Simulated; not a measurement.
# Tm4Te4, PBE: a self-consistent calculation at fixed positions

Program: an electronic-structure code (development build), plane waves with its own PAW datasets. The cell is disordered. It was generated, and needn't be a real material.

## Input

Lengths are in Å, energies in eV and positions fractional. Keys for the starting density, mixing and convergence are left out.

```yaml
crystal:
  lattice:
    - [6.339953, -0.211532, -0.958361]
    - [-0.636556, 6.629952, -0.502266]
    - [-0.600079, 0.697848, 5.620118]
  atoms:
    - { symbol: Tm, position: [0.825027, 0.726896, 0.93357] }
    - { symbol: Tm, position: [0.3569, 0.94272, 0.071958] }
    - { symbol: Tm, position: [0.581113, 0.533085, 0.376777] }
    - { symbol: Tm, position: [0.127751, 0.73946, 0.519504] }
    - { symbol: Te, position: [0.274492, 0.345726, 0.788831] }
    - { symbol: Te, position: [0.10379, 0.325724, 0.289301] }
    - { symbol: Te, position: [0.75119, 0.177868, 0.925496] }
    - { symbol: Te, position: [0.763676, 0.118125, 0.451336] }
kpoints:
  mp_grid: { grid: [3, 3, 3], shift: [0.5, 0.5, 0.5] }
magnetization:
  spin_polarized: false
scf:
  occupations: { method: fermi_dirac }
  lower_state_search: "off"
hamiltonian:
  pseudopotentials: { kind: paw }
  xc: pbe
basis:
  ecutwfc: 420
```

## Result

- Free energy: -79566.3868 eV per cell, -9945.7983 eV per atom (its zero depends on the PAW datasets)
- Energy extrapolated to zero smearing: -79565.6601 eV per cell
- Valence electrons: 156
- k-points at the start of the run: 14
- Spin: not polarised

Electrons near each atom are the smooth valence density's integral over a sphere (radii in Å: Tm 1.40, Te 1.40). The spheres may overlap, only waves up to 11 Å⁻¹ are summed, and the values aren't ionic charges.

| Atom | Electrons |
|---|---|
| Tm 1 | 20.86 |
| Tm 2 | 20.90 |
| Tm 3 | 20.87 |
| Tm 4 | 20.89 |
| Te 5 | 14.20 |
| Te 6 | 14.24 |
| Te 7 | 14.25 |
| Te 8 | 14.25 |

Long-wave Fourier components of the smooth valence density, as the integral over the cell of the density times exp(-iG·r), in electrons:

| h k l | d, Å | Re | Im |
|---|---|---|---|
| 0 1 0 | 6.632 | -3.16 | 6.79 |
| 1 0 0 | 6.168 | 3.02 | 2.98 |
| 0 0 1 | 5.503 | 1.29 | -10.1 |
| 1 -1 0 | 4.772 | -2.59 | -5.63 |
| 1 0 -1 | 4.740 | -5.42 | -3.07 |
| 1 1 0 | 4.298 | 3.17 | 6.44 |
| 0 1 1 | 4.297 | 21.0 | 2.15 |
| 0 1 -1 | 4.176 | 25.6 | -2.40 |
| 1 -1 -1 | 4.064 | -4.02 | -12.9 |
| 1 1 -1 | 3.677 | -8.44 | -6.08 |
| 1 0 1 | 3.674 | -9.32 | 16.5 |
| 0 2 0 | 3.316 | -19.7 | -3.19 |
| 1 -1 1 | 3.274 | 4.19 | -3.23 |
| 1 1 1 | 3.157 | -64.8 | -21.1 |

This state isn't known to be the ground state. Spin polarisation was switched off, and a magnetic state may lie much lower.
